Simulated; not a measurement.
# Au2F12Y, PBE: a self-consistent calculation at fixed positions

Program: an electronic-structure code (development build), plane waves with its own PAW datasets. The cell is a slab in vacuum. It was generated, and needn't be a real material.

## Input

Lengths are in Å, energies in eV and positions fractional. Keys for the starting density, mixing and convergence are left out.

```yaml
crystal:
  lattice:
    - [4.905918, 0.0, 0.0]
    - [0.066148, -4.836139, 0.0]
    - [0.0, 0.0, 16.339099]
  atoms:
    - { symbol: Au, position: [0.00042, 0.415502, 0.439094] }
    - { symbol: Au, position: [0.496446, 0.931372, 0.163161] }
    - { symbol: F, position: [0.756847, 0.671089, 0.427743] }
    - { symbol: F, position: [0.222394, 0.689838, 0.165771] }
    - { symbol: F, position: [0.27435, 0.142818, 0.426947] }
    - { symbol: F, position: [0.779483, 0.212197, 0.16125] }
    - { symbol: F, position: [0.008312, 0.439583, 0.327745] }
    - { symbol: F, position: [0.481814, 0.966574, 0.272389] }
    - { symbol: F, position: [0.947065, 0.481338, 0.061664] }
    - { symbol: F, position: [0.441592, 0.960435, 0.053262] }
    - { symbol: "Y", position: [0.014798, 0.938198, 0.29171] }
    - { symbol: F, position: [0.739081, 0.177067, 0.439818] }
    - { symbol: F, position: [0.759554, 0.68113, 0.15033] }
    - { symbol: F, position: [0.252138, 0.687271, 0.435104] }
    - { symbol: F, position: [0.224909, 0.216651, 0.162387] }
kpoints:
  mp_grid: { grid: [4, 4, 1], shift: [0.0, 0.0, 0.0] }
magnetization:
  spin_polarized: false
scf:
  occupations: { method: fermi_dirac }
  lower_state_search: "off"
hamiltonian:
  pseudopotentials: { kind: paw }
  xc: pbe
basis:
  ecutwfc: 420
```

## Result

- Free energy: -39827.6290 eV per cell, -2655.1753 eV per atom (its zero depends on the PAW datasets)
- Energy extrapolated to zero smearing: -39827.4993 eV per cell
- Valence electrons: 133
- k-points at the start of the run: 10
- Spin: not polarised

Electrons near each atom are the smooth valence density's integral over a sphere (radii in Å: Au 1.40, F 0.96, Y 1.40). The spheres may overlap, only waves up to 11 Å⁻¹ are summed, and the values aren't ionic charges.

| Atom | Electrons |
|---|---|
| Au 1 | 19.99 |
| Au 2 | 19.77 |
| F 3 | 6.88 |
| F 4 | 6.78 |
| F 5 | 6.74 |
| F 6 | 6.66 |
| F 7 | 6.85 |
| F 8 | 6.86 |
| F 9 | 6.43 |
| F 10 | 6.69 |
| Y 11 | 8.47 |
| F 12 | 6.86 |
| F 13 | 6.79 |
| F 14 | 6.78 |
| F 15 | 6.70 |

Long-wave Fourier components of the smooth valence density, as its integral over the cell times exp(-iG·r), in electrons:

| h k l | d, Å | Re | Im |
|---|---|---|---|
| 0 0 1 | 16.339 | -11.9 | -85.6 |
| 0 0 2 | 8.169 | 3.06 | -4.21 |
| 0 0 3 | 5.446 | -34.6 | -42.9 |
| 1 0 0 | 4.905 | 10.2 | -2.34 |
| 0 1 0 | 4.836 | 6.75 | 1.18 |
| 1 0 1 | 4.698 | -25.1 | -1.68 |
| 1 0 -1 | 4.698 | -20.0 | 2.83 |
| 0 1 1 | 4.637 | 20.7 | -2.16 |
| 0 1 -1 | 4.637 | 12.3 | 22.8 |
| 1 0 2 | 4.205 | 12.1 | 27.5 |
| 1 0 -2 | 4.205 | 9.27 | -21.9 |
| 0 1 2 | 4.162 | -11.3 | -24.7 |
| 0 1 -2 | 4.162 | -30.5 | 8.15 |
| 0 0 4 | 4.085 | -18.1 | 41.6 |

This state isn't known to be the ground state.
